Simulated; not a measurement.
# Fe2Na4F8, r2SCAN: a self-consistent calculation at fixed positions

Program: an electronic-structure code (development build), plane waves with its own PAW datasets. The cell is a known structure type with other elements put in, at an estimated volume. It was generated, and needn't be a real material.

## Input

Lengths are in Å, energies in eV and positions fractional. Keys for the starting density, mixing and convergence are left out.

```yaml
crystal:
  lattice:
    - [3.349673, 0.0, 0.0]
    - [0.0, 9.553771, 0.0]
    - [-0.281811, 0.0, 5.660817]
  atoms:
    - { symbol: Fe, position: [0.0, 0.0, 0.0], spin: 4.0 }
    - { symbol: Fe, position: [0.0, 0.5, 0.5], spin: 4.0 }
    - { symbol: Na, position: [0.5128, 0.1826, 0.4272] }
    - { symbol: Na, position: [0.4872, 0.6826, 0.0728] }
    - { symbol: Na, position: [0.4872, 0.8174, 0.5728] }
    - { symbol: Na, position: [0.5128, 0.3174, 0.9272] }
    - { symbol: F, position: [0.5627, 0.4507, 0.2619] }
    - { symbol: F, position: [0.4373, 0.9507, 0.2381] }
    - { symbol: F, position: [0.4373, 0.5493, 0.7381] }
    - { symbol: F, position: [0.5627, 0.0493, 0.7619] }
    - { symbol: F, position: [0.0061, 0.1922, 0.1367] }
    - { symbol: F, position: [0.9939, 0.6922, 0.3633] }
    - { symbol: F, position: [0.9939, 0.8078, 0.8633] }
    - { symbol: F, position: [0.0061, 0.3078, 0.6367] }
kpoints:
  mp_grid: { grid: [5, 2, 3], shift: [0.5, 0.0, 0.0] }
magnetization:
  spin_polarized: true
scf:
  occupations: { method: fermi_dirac }
hamiltonian:
  pseudopotentials: { kind: paw }
  xc: r2scan
basis:
  ecutwfc: 500
```

## Result

- Free energy: -21418.6937 eV per cell, -1529.9067 eV per atom (its zero depends on the PAW datasets)
- Energy extrapolated to zero smearing: -21418.6908 eV per cell
- Valence electrons: 124
- k-points at the start of the run: 16
- Spin: collinear
- Total spin moment of the cell: about 8.0 μB

Electrons near each atom are the smooth valence density's integral over a sphere (radii in Å: Fe 1.40, Na 1.40, F 0.96). The spheres may overlap, only waves up to 11 Å⁻¹ are summed, and the values aren't ionic charges. The spin moments are the program's own, from other spheres that don't overlap.

| Atom | Electrons | Spin moment, μB |
|---|---|---|
| Fe 1 | 15.42 | 3.40 |
| Fe 2 | 15.42 | 3.40 |
| Na 3 | 8.35 | 0.00 |
| Na 4 | 8.35 | 0.00 |
| Na 5 | 8.35 | 0.00 |
| Na 6 | 8.35 | 0.00 |
| F 7 | 6.74 | 0.06 |
| F 8 | 6.74 | 0.06 |
| F 9 | 6.74 | 0.06 |
| F 10 | 6.74 | 0.06 |
| F 11 | 6.76 | 0.05 |
| F 12 | 6.76 | 0.05 |
| F 13 | 6.76 | 0.05 |
| F 14 | 6.76 | 0.05 |

Long-wave Fourier components of the smooth valence density, as its integral over the cell times exp(-iG·r), in electrons:

| h k l | d, Å | Re | Im |
|---|---|---|---|
| 0 1 1 | 4.870 | 23.7 | 0.00 |
| 0 1 -1 | 4.870 | 23.7 | 0.00 |
| 0 2 0 | 4.777 | 8.30 | 0.00 |
| 0 2 1 | 3.651 | -7.53 | 0.00 |
| 0 2 -1 | 3.651 | 7.53 | 0.00 |
| 1 0 0 | 3.345 | -2.10 | 0.00 |
| 1 1 0 | 3.158 | 3.88 | 0.00 |
| 1 -1 0 | 3.158 | -3.88 | 0.00 |
| 0 0 2 | 2.830 | 13.4 | 0.00 |
| 1 1 -1 | 2.814 | 42.7 | 0.00 |
| 1 -1 -1 | 2.814 | 42.7 | 0.00 |
| 0 3 1 | 2.776 | 32.5 | 0.00 |
| 0 3 -1 | 2.776 | 32.5 | 0.00 |
| 1 2 0 | 2.740 | 6.85 | 0.00 |

This state isn't known to be the ground state.
